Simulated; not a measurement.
# O6Ba2Pb2, PBE: a self-consistent calculation at fixed positions

Program: an electronic-structure code (development build), plane waves with its own PAW datasets. The cell is a slab in vacuum. It was generated, and needn't be a real material.

## Input

Lengths are in Å, energies in eV and positions fractional. Keys for the starting density, mixing and convergence are left out.

```yaml
crystal:
  lattice:
    - [6.00648, 0.0, 0.0]
    - [-2.77316, -4.910026, 0.0]
    - [0.0, 0.0, 16.498515]
  atoms:
    - { symbol: O, position: [0.54958, 0.057889, 0.270341] }
    - { symbol: O, position: [0.841292, 0.623232, 0.117917] }
    - { symbol: Ba, position: [0.876335, 0.1587, 0.100632] }
    - { symbol: Ba, position: [0.509825, 0.505559, 0.243768] }
    - { symbol: Pb, position: [0.168611, 0.834366, 0.189004] }
    - { symbol: Pb, position: [0.530582, 0.424885, 0.030456] }
    - { symbol: O, position: [0.34091, 0.123023, 0.076243] }
    - { symbol: O, position: [0.027263, 0.600523, 0.292239] }
    - { symbol: O, position: [0.330394, 0.637968, 0.116856] }
    - { symbol: O, position: [0.02701, 0.097911, 0.247367] }
kpoints:
  mp_grid: { grid: [4, 4, 1], shift: [0.5, 0.5, 0.0] }
magnetization:
  spin_polarized: false
scf:
  occupations: { method: fermi_dirac }
  lower_state_search: "off"
hamiltonian:
  pseudopotentials: { kind: paw }
  xc: pbe
basis:
  ecutwfc: 420
```

## Result

- Free energy: -39109.7992 eV per cell, -3910.9799 eV per atom (its zero depends on the PAW datasets)
- Energy extrapolated to zero smearing: -39109.6559 eV per cell
- Valence electrons: 84
- k-points at the start of the run: 8
- Spin: not polarised

Electrons near each atom are the smooth valence density's integral over a sphere (radii in Å: O 0.95, Ba 1.40, Pb 1.40). The spheres may overlap, only waves up to 11 Å⁻¹ are summed, and the values aren't ionic charges.

| Atom | Electrons |
|---|---|
| O 1 | 5.34 |
| O 2 | 5.69 |
| Ba 3 | 7.37 |
| Ba 4 | 7.39 |
| Pb 5 | 12.24 |
| Pb 6 | 12.88 |
| O 7 | 5.91 |
| O 8 | 5.40 |
| O 9 | 5.59 |
| O 10 | 5.43 |

Long-wave Fourier components of the smooth valence density, as the integral over the cell of the density times exp(-iG·r), in electrons:

| h k l | d, Å | Re | Im |
|---|---|---|---|
| 0 0 1 | 16.498 | 38.3 | -58.9 |
| 0 0 2 | 8.249 | -15.3 | -34.3 |
| 0 0 3 | 5.500 | -3.93 | -1.20 |
| 1 0 0 | 5.230 | -4.34 | -7.44 |
| 1 -1 0 | 5.016 | 3.01 | -15.8 |
| 1 0 1 | 4.986 | -15.8 | -5.67 |
| 1 0 -1 | 4.986 | -0.59 | 1.39 |
| 0 1 0 | 4.910 | -5.44 | 1.76 |
| 1 -1 1 | 4.800 | -1.09 | -5.98 |
| 1 -1 -1 | 4.800 | 16.9 | -12.2 |
| 0 1 1 | 4.706 | -0.17 | -4.34 |
| 0 1 -1 | 4.706 | -12.6 | -2.21 |
| 1 0 2 | 4.417 | -17.6 | 6.42 |
| 1 0 -2 | 4.417 | -6.93 | 6.20 |

This state isn't known to be the ground state.
